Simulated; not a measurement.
# RuSe, HSE06: a self-consistent calculation at fixed positions

Program: an electronic-structure code (development build), plane waves with its own PAW datasets. The cell is a known structure type with other elements put in, at an estimated volume. It was generated, and needn't be a real material.

## Input

Lengths are in Å, energies in eV and positions fractional. Keys for the starting density, mixing and convergence are left out.

```yaml
crystal:
  lattice:
    - [0.0, 2.8842, 2.8842]
    - [2.8842, 0.0, 2.8842]
    - [2.8842, 2.8842, 0.0]
  atoms:
    - { symbol: Ru, position: [0.0, 0.0, 0.0], spin: 2.0 }
    - { symbol: Se, position: [0.25, 0.25, 0.25] }
kpoints:
  mp_grid: { grid: [5, 5, 5], shift: [0, 0, 0] }
magnetization:
  spin_polarized: true
scf:
  occupations: { method: fermi_dirac }
hamiltonian:
  pseudopotentials: { kind: paw }
  xc: hse06
basis:
  ecutwfc: 420
```

## Result

- Free energy: -11350.2775 eV per cell, -5675.1387 eV per atom (its zero depends on the PAW datasets)
- Energy extrapolated to zero smearing: -11350.2631 eV per cell
- Valence electrons: 32
- k-points at the start of the run: 10
- Spin: collinear
- Total spin moment of the cell: about 1.0 μB

Electrons near each atom are the smooth valence density's integral over a sphere (radii in Å: Ru 1.40, Se 1.40). The spheres may overlap, only waves up to 11 Å⁻¹ are summed, and the values aren't ionic charges. The spin moments are the program's own, from other spheres that don't overlap.

| Atom | Electrons | Spin moment, μB |
|---|---|---|
| Ru 1 | 14.97 | 0.92 |
| Se 2 | 15.15 | -0.07 |

Long-wave Fourier components of the smooth valence density, as its integral over the cell times exp(-iG·r), in electrons:

| h k l | d, Å | Re | Im |
|---|---|---|---|
| 0 0 1 | 3.330 | 10.5 | -11.5 |
| 0 1 0 | 3.330 | 10.5 | -11.5 |
| 1 0 0 | 3.330 | 10.5 | -11.5 |
| 1 1 1 | 3.330 | 10.5 | 11.5 |
| 0 1 1 | 2.884 | -1.23 | 0.00 |
| 1 0 1 | 2.884 | -1.23 | 0.00 |
| 1 1 0 | 2.884 | -1.23 | 0.00 |
| 0 1 -1 | 2.039 | 13.9 | 0.00 |
| 1 0 -1 | 2.039 | 13.9 | 0.00 |
| 1 1 2 | 2.039 | 13.9 | 0.00 |
| 1 -1 0 | 2.039 | 13.9 | 0.00 |
| 1 2 1 | 2.039 | 13.9 | 0.00 |
| 2 1 1 | 2.039 | 13.9 | 0.00 |
| 0 1 2 | 1.739 | 4.45 | 6.64 |

This state isn't known to be the ground state.
